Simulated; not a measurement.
# Se2LuK, PBE with spin-orbit coupling: a self-consistent calculation at fixed positions

Program: an electronic-structure code (development build), plane waves with its own PAW datasets. The cell is a crystal's, with a point defect. It was generated, and needn't be a real material.

## Input

Lengths are in Å, energies in eV and positions fractional. Keys for the starting density, mixing and convergence are left out.

```yaml
crystal:
  lattice:
    - [4.12186, -0.01716, 0.015264]
    - [-2.075791, 3.499786, 0.023671]
    - [0.039004, -2.258568, 7.485936]
  atoms:
    - { symbol: Se, position: [0.236866, 0.472324, 0.689327] }
    - { symbol: Se, position: [0.78659, 0.517865, 0.298792] }
    - { symbol: Lu, position: [0.499396, 0.990131, 0.489841] }
    - { symbol: K, position: [0.015076, 0.012826, 0.991523] }
kpoints:
  mp_grid: { grid: [5, 5, 3], shift: [0.5, 0.5, 0.0] }
magnetization:
  noncollinear: true
  spin_orbit: true
scf:
  occupations: { method: fermi_dirac }
hamiltonian:
  pseudopotentials: { kind: paw_fr }
  xc: pbe
basis:
  ecutwfc: 420
```

## Result

- Free energy: -27232.5268 eV per cell, -6808.1317 eV per atom (its zero depends on the PAW datasets)
- Energy extrapolated to zero smearing: -27232.5268 eV per cell
- Valence electrons: 66
- k-points at the start of the run: 38
- Spin: spinor wavefunctions, with every site's spin moment under 0.01 μB

Electrons near each atom are the smooth valence density's integral over a sphere (radii in Å: Se 1.40, Lu 1.40, K 1.40). The spheres may overlap, only waves up to 11 Å⁻¹ are summed, and the values aren't ionic charges.

| Atom | Electrons |
|---|---|
| Se 1 | 15.18 |
| Se 2 | 15.20 |
| Lu 3 | 22.88 |
| K 4 | 7.87 |

Long-wave Fourier components of the smooth valence density, as its integral over the cell times exp(-iG·r), in electrons:

| h k l | d, Å | Re | Im |
|---|---|---|---|
| 0 0 1 | 7.506 | -25.3 | -1.42 |
| 0 0 2 | 3.753 | 5.74 | 1.64 |
| 1 -1 0 | 3.520 | -13.2 | 1.03 |
| 1 0 0 | 3.502 | -9.13 | -0.89 |
| 0 1 -1 | 3.440 | -8.04 | -0.76 |
| 1 -1 1 | 3.394 | 1.82 | 1.82 |
| 1 0 -1 | 3.358 | 0.74 | 0.65 |
| 0 1 0 | 3.351 | 0.48 | -0.03 |
| 1 0 1 | 3.016 | 41.6 | 0.24 |
| 1 -1 -1 | 3.014 | 42.8 | -5.38 |
| 0 1 -2 | 2.943 | 40.3 | -2.84 |
| 1 -1 2 | 2.791 | 1.72 | -1.11 |
| 0 1 1 | 2.784 | -1.89 | -1.53 |
| 1 0 -2 | 2.760 | -1.28 | -0.47 |

This state isn't known to be the ground state.
